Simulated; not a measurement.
# BeTe, a composed functional: a self-consistent calculation at fixed positions

Program: an electronic-structure code (development build), plane waves with its own PAW datasets. The cell is a known structure type with other elements put in, at an estimated volume, with no exact symmetry. It was generated, and needn't be a real material.

## Input

Lengths are in Å, energies in eV and positions fractional. Keys for the starting density, mixing and convergence are left out.

```yaml
crystal:
  lattice:
    - [-0.01401861, 2.77706353, 2.70566052]
    - [2.71548925, 0.01260865, 2.67903226]
    - [2.69016495, 2.72511198, 0.03793294]
  atoms:
    - { symbol: Be, position: [0.00413, 0.00409, 0.015631] }
    - { symbol: Te, position: [0.245828, 0.256411, 0.250563] }
kpoints:
  mp_grid: { grid: [3, 4, 4], shift: [0, 0, 0] }
magnetization:
  spin_polarized: false
scf:
  occupations: { method: gaussian, width: 0.05 }
hamiltonian:
  pseudopotentials: { kind: paw }
  xc: { preset: r2scan0, exx: 0.062 }
basis:
  ecutwfc: 500
```

## Result

The hybrid ran on the mesh above. Its free energy and density were then corrected to a 6×6×6 mesh, by adding the change that an r2SCAN run showed between the two meshes.

- Free energy: -7088.9426 eV per cell, -3544.4713 eV per atom (its zero depends on the PAW datasets)
- Valence electrons: 18
- k-points at the start of the run: 26
- Spin: not polarised

Electrons near each atom are the smooth valence density's integral over a sphere (radii in Å: Be 1.31, Te 1.40). The spheres may overlap, only waves up to 11 Å⁻¹ are summed, and the values aren't ionic charges.

| Atom | Electrons |
|---|---|
| Be 1 | 2.21 |
| Te 2 | 14.42 |

Long-wave Fourier components of the smooth valence density, as its integral over the cell times exp(-iG·r), in electrons:

| h k l | d, Å | Re | Im |
|---|---|---|---|
| 1 0 0 | 3.163 | 0.93 | -9.89 |
| 1 1 1 | 3.142 | 0.83 | 9.72 |
| 0 1 0 | 3.122 | 0.26 | -9.77 |
| 0 0 1 | 3.084 | 0.59 | -9.71 |
| 1 0 1 | 2.744 | -8.25 | -0.25 |
| 0 1 1 | 2.710 | -8.15 | 0.33 |
| 1 1 0 | 2.673 | -8.06 | 0.09 |
| 1 -1 0 | 1.942 | 5.73 | 0.37 |
| 2 1 1 | 1.938 | 5.72 | 0.04 |
| 1 1 2 | 1.914 | 5.60 | -0.12 |
| 1 2 1 | 1.907 | 5.55 | -0.32 |
| 1 0 -1 | 1.899 | 5.56 | 0.16 |
| 0 1 -1 | 1.892 | 5.51 | -0.20 |
| 2 0 1 | 1.666 | -0.34 | 4.49 |

This state isn't known to be the ground state.
